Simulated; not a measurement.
# In, PBE: a self-consistent calculation at fixed positions

Program: an electronic-structure code (development build), plane waves with its own PAW datasets. The cell matches entry 9012378 of the Crystallography Open Database, at 1.007 times its volume per atom.

## Input

Lengths are in Å, energies in eV and positions fractional. Keys for the starting density, mixing and convergence are left out.

```yaml
crystal:
  lattice:
    - [-2.30072833, 2.30072833, 2.47180222]
    - [2.30072833, -2.30072833, 2.47180222]
    - [2.30072833, 2.30072833, -2.47180222]
  atoms:
    - { symbol: In, position: [0.0, 0.0, 0.0] }
kpoints:
  mp_grid: { grid: [5, 5, 6], shift: [0.0, 0.0, 0.5] }
magnetization:
  spin_polarized: false
scf:
  occupations: { method: gaussian, width: 0.0399 }
  lower_state_search: "off"
hamiltonian:
  pseudopotentials: { kind: paw }
  xc: pbe
basis:
  ecutwfc: 420
```

## Result

- Free energy: -5597.2028 eV per cell, -5597.2028 eV per atom (its zero depends on the PAW datasets)
- Energy extrapolated to zero smearing: -5597.2024 eV per cell
- Valence electrons: 13
- k-points at the start of the run: 45
- Spin: not polarised

Electrons near each atom are the smooth valence density's integral over a sphere (radii in Å: In 1.40). The spheres may overlap, only waves up to 11 Å⁻¹ are summed, and the values aren't ionic charges.

| Atom | Electrons |
|---|---|
| In 1 | 11.19 |

Long-wave Fourier components of the smooth valence density, as its integral over the cell times exp(-iG·r), in electrons:

| h k l | d, Å | Re | Im |
|---|---|---|---|
| 0 1 0 | 3.368 | 8.23 | 0.00 |
| 0 1 -1 | 3.368 | 8.21 | 0.00 |
| 1 0 0 | 3.368 | 8.23 | 0.00 |
| 1 0 -1 | 3.368 | 8.21 | 0.00 |
| 0 0 1 | 3.254 | 8.01 | 0.00 |
| 1 -1 0 | 3.254 | 8.01 | 0.00 |
| 1 1 -1 | 2.472 | 6.25 | 0.00 |
| 1 -1 1 | 2.301 | 5.76 | 0.00 |
| 1 -1 -1 | 2.301 | 5.76 | 0.00 |
| 0 2 -1 | 1.968 | 4.69 | 0.00 |
| 1 1 0 | 1.968 | 4.69 | 0.00 |
| 1 1 -2 | 1.968 | 4.68 | 0.00 |
| 2 0 -1 | 1.968 | 4.69 | 0.00 |
| 2 -1 -1 | 1.900 | 4.43 | 0.00 |

This state isn't known to be the ground state.
